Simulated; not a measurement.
# O6V4, r2SCAN +U: a self-consistent calculation at fixed positions

Program: an electronic-structure code (development build), plane waves with its own PAW datasets. The cell is strained, with displaced atoms. It was generated, and needn't be a real material.

## Input

Lengths are in Å, energies in eV and positions fractional. Keys for the starting density, mixing and convergence are left out.

```yaml
crystal:
  lattice:
    - [4.33725191, 2.58369107, 0.07818443]
    - [4.34668698, -2.5999129, 0.05042935]
    - [5.55634436, -0.03629397, -4.660717]
  atoms:
    - { symbol: O, position: [0.19944511, 0.50293148, 0.24245372] }
    - { symbol: O, position: [0.48997063, 0.81068108, 0.25561609] }
    - { symbol: O, position: [0.80699671, 0.49868888, 0.75392722] }
    - { symbol: O, position: [0.50792913, 0.18563103, 0.74819738] }
    - { symbol: O, position: [0.19400537, 0.80371599, 0.74989829] }
    - { symbol: O, position: [0.80999916, 0.19413873, 0.24899748] }
    - { symbol: V, position: [0.77070084, 0.77091836, 0.95732249] }
    - { symbol: V, position: [0.23041145, 0.23115099, 0.54200296] }
    - { symbol: V, position: [0.23310488, 0.2326034, 0.04099536] }
    - { symbol: V, position: [0.77672246, 0.77474549, 0.44773444] }
kpoints:
  mp_grid: { grid: [5, 5, 4], shift: [0.0, 0.0, 0.0] }
magnetization:
  spin_polarized: false
scf:
  occupations: { method: tetrahedron }
  lower_state_search: "off"
hamiltonian:
  pseudopotentials: { kind: paw }
  xc: r2scan
  hubbard:
    projectors: all-electron-ortho-atomic
    sites: [{ species: V, l: d, u_eff: 2.31 }]
basis:
  ecutwfc: 500
```

## Result

- Free energy: -15071.4355 eV per cell, -1507.1436 eV per atom (its zero depends on the PAW datasets)
- Valence electrons: 88
- k-points at the start of the run: 51
- Spin: not polarised

Electrons near each atom are the smooth valence density's integral over a sphere (radii in Å: O 0.95, V 1.40). The spheres may overlap, only waves up to 11 Å⁻¹ are summed, and the values aren't ionic charges.

| Atom | Electrons |
|---|---|
| O 1 | 5.76 |
| O 2 | 5.75 |
| O 3 | 5.73 |
| O 4 | 5.75 |
| O 5 | 6.08 |
| O 6 | 6.11 |
| V 7 | 13.73 |
| V 8 | 13.74 |
| V 9 | 13.75 |
| V 10 | 13.77 |

Eigenvalues of the Hubbard occupation matrices (for one spin):

- V 7 3d: 0.13 0.23 0.26 0.43 0.71
- V 8 3d: 0.13 0.22 0.27 0.44 0.71
- V 9 3d: 0.13 0.23 0.26 0.45 0.70
- V 10 3d: 0.13 0.22 0.26 0.43 0.72

Long-wave Fourier components of the smooth valence density, as the integral over the cell of the density times exp(-iG·r), in electrons:

| h k l | d, Å | Re | Im |
|---|---|---|---|
| 0 0 1 | 4.742 | 0.37 | -0.52 |
| 0 1 1 | 4.225 | 0.06 | -0.07 |
| 1 1 1 | 4.221 | -0.17 | -0.02 |
| 1 0 1 | 4.189 | -0.43 | 0.06 |
| 1 0 0 | 3.840 | 1.97 | -0.26 |
| 0 1 0 | 3.817 | 2.15 | 0.06 |
| 1 1 2 | 3.600 | -37.7 | -0.23 |
| 1 1 0 | 2.840 | -27.6 | 0.96 |
| 0 1 2 | 2.749 | -11.0 | -0.17 |
| 1 0 2 | 2.721 | -10.7 | -0.43 |
| 1 -1 0 | 2.592 | 17.1 | 0.11 |
| 1 2 2 | 2.528 | -6.53 | -0.08 |
| 2 1 2 | 2.519 | -6.79 | 0.10 |
| 1 0 -1 | 2.443 | -0.07 | 0.13 |

This state isn't known to be the ground state.
